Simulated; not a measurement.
# Cu3Se4V, PBE: a self-consistent calculation at fixed positions

Program: an electronic-structure code (development build), plane waves with its own PAW datasets. The cell is a crystal's, with a point defect. It was generated, and needn't be a real material.

## Input

Lengths are in Å, energies in eV and positions fractional. Keys for the starting density, mixing and convergence are left out.

```yaml
crystal:
  lattice:
    - [5.375117, 0.001873, 0.055213]
    - [0.001873, 5.460942, -0.073673]
    - [0.055213, -0.073673, 5.705308]
  atoms:
    - { symbol: Cu, position: [0.978449, 0.489269, 0.489214] }
    - { symbol: Cu, position: [0.497753, 0.007699, 0.496275] }
    - { symbol: Se, position: [0.500016, 0.499283, 0.987554] }
    - { symbol: V, position: [0.481449, 0.493537, 0.525526] }
    - { symbol: Se, position: [0.260702, 0.246005, 0.253125] }
    - { symbol: Se, position: [0.257959, 0.740328, 0.737526] }
    - { symbol: Cu, position: [0.762182, 0.742137, 0.213446] }
    - { symbol: Se, position: [0.786924, 0.278704, 0.771071] }
kpoints:
  mp_grid: { grid: [4, 4, 3], shift: [0.0, 0.5, 0.0] }
magnetization:
  spin_polarized: false
scf:
  occupations: { method: fermi_dirac, width: 0.0236 }
  lower_state_search: "off"
hamiltonian:
  pseudopotentials: { kind: paw }
  xc: pbe
basis:
  ecutwfc: 420
```

## Result

- Free energy: -44661.1432 eV per cell, -5582.6429 eV per atom (its zero depends on the PAW datasets)
- Energy extrapolated to zero smearing: -44661.1379 eV per cell
- Valence electrons: 134
- k-points at the start of the run: 24
- Spin: not polarised

Electrons near each atom are the smooth valence density's integral over a sphere (radii in Å: Cu 1.40, Se 1.40, V 1.40). The spheres may overlap, only waves up to 11 Å⁻¹ are summed, and the values aren't ionic charges.

| Atom | Electrons |
|---|---|
| Cu 1 | 18.83 |
| Cu 2 | 18.60 |
| Se 3 | 15.35 |
| V 4 | 12.66 |
| Se 5 | 15.21 |
| Se 6 | 15.39 |
| Cu 7 | 18.43 |
| Se 8 | 15.26 |

Long-wave Fourier components of the smooth valence density, as its integral over the cell times exp(-iG·r), in electrons:

| h k l | d, Å | Re | Im |
|---|---|---|---|
| 0 0 1 | 5.703 | -27.7 | -1.77 |
| 0 1 0 | 5.460 | -28.9 | 1.05 |
| 1 0 0 | 5.374 | -22.1 | 3.80 |
| 0 1 -1 | 3.997 | -6.08 | 7.77 |
| 1 0 1 | 3.951 | 1.98 | 4.30 |
| 0 1 1 | 3.893 | -0.30 | -0.91 |
| 1 0 -1 | 3.873 | -5.78 | 6.91 |
| 1 1 0 | 3.832 | -14.3 | -5.10 |
| 1 -1 0 | 3.828 | -6.37 | -2.55 |
| 1 -1 1 | 3.228 | 30.1 | -43.8 |
| 1 1 -1 | 3.187 | 24.9 | -50.3 |
| 1 1 1 | 3.174 | 34.1 | 51.4 |
| 1 -1 -1 | 3.131 | 39.5 | 44.7 |
| 0 0 2 | 2.852 | 2.49 | -3.00 |

This state isn't known to be the ground state.
